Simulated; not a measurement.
# Pt4In2Gd4, r2SCAN: a self-consistent calculation at fixed positions

Program: an electronic-structure code (development build), plane waves with its own PAW datasets. The cell is a known structure type with other elements put in, at an estimated volume. It was generated, and needn't be a real material.

## Input

Lengths are in Å, energies in eV and positions fractional. Keys for the starting density, mixing and convergence are left out.

```yaml
crystal:
  lattice:
    - [5.059419, 2.951492, 0.0]
    - [5.059419, -2.951492, 0.0]
    - [1.864279, 0.0, -7.967176]
  atoms:
    - { symbol: Pt, position: [0.27382, 0.99836, 0.99744] }
    - { symbol: Pt, position: [0.00164, 0.72618, 0.50256] }
    - { symbol: Pt, position: [0.72618, 0.00164, 0.00256] }
    - { symbol: Pt, position: [0.99836, 0.27382, 0.49744] }
    - { symbol: In, position: [0.1312, 0.8688, 0.75] }
    - { symbol: In, position: [0.8688, 0.1312, 0.25] }
    - { symbol: Gd, position: [0.49302, 0.21062, 0.64778] }
    - { symbol: Gd, position: [0.78938, 0.50698, 0.85222] }
    - { symbol: Gd, position: [0.50698, 0.78938, 0.35222] }
    - { symbol: Gd, position: [0.21062, 0.49302, 0.14778] }
kpoints:
  mp_grid: { grid: [4, 4, 3], shift: [0.5, 0.5, 0.0] }
magnetization:
  spin_polarized: false
scf:
  occupations: { method: fermi_dirac }
  lower_state_search: standard
hamiltonian:
  pseudopotentials: { kind: paw }
  xc: r2scan
basis:
  ecutwfc: 500
```

## Result

- Free energy: -98734.6604 eV per cell, -9873.4660 eV per atom (its zero depends on the PAW datasets)
- Energy extrapolated to zero smearing: -98734.3929 eV per cell
- Valence electrons: 170
- k-points at the start of the run: 16
- Spin: not polarised

Electrons near each atom are the smooth valence density's integral over a sphere (radii in Å: Pt 1.40, In 1.40, Gd 1.40). The spheres may overlap, only waves up to 11 Å⁻¹ are summed, and the values aren't ionic charges.

| Atom | Electrons |
|---|---|
| Pt 1 | 17.05 |
| Pt 2 | 17.05 |
| Pt 3 | 17.05 |
| Pt 4 | 17.05 |
| In 5 | 11.67 |
| In 6 | 11.67 |
| Gd 7 | 15.79 |
| Gd 8 | 15.79 |
| Gd 9 | 15.79 |
| Gd 10 | 15.79 |

Long-wave Fourier components of the smooth valence density, as its integral over the cell times exp(-iG·r), in electrons:

| h k l | d, Å | Re | Im |
|---|---|---|---|
| 0 1 0 | 5.064 | 18.1 | 0.00 |
| 1 0 0 | 5.064 | 18.1 | 0.00 |
| 1 1 0 | 4.926 | -3.90 | 0.00 |
| 0 1 1 | 4.520 | 17.8 | 0.00 |
| 1 0 1 | 4.520 | -17.8 | 0.00 |
| 0 1 -1 | 4.064 | 7.10 | 0.00 |
| 1 0 -1 | 4.064 | -7.10 | 0.00 |
| 0 0 2 | 3.984 | 20.6 | 0.00 |
| 1 1 2 | 3.514 | 25.0 | 0.00 |
| 0 1 2 | 3.326 | -7.55 | 0.00 |
| 1 0 2 | 3.326 | -7.55 | 0.00 |
| 0 1 -2 | 2.967 | 32.3 | 0.00 |
| 1 0 -2 | 2.967 | 32.3 | 0.00 |
| 1 -1 0 | 2.951 | -16.5 | 0.00 |

This state isn't known to be the ground state.
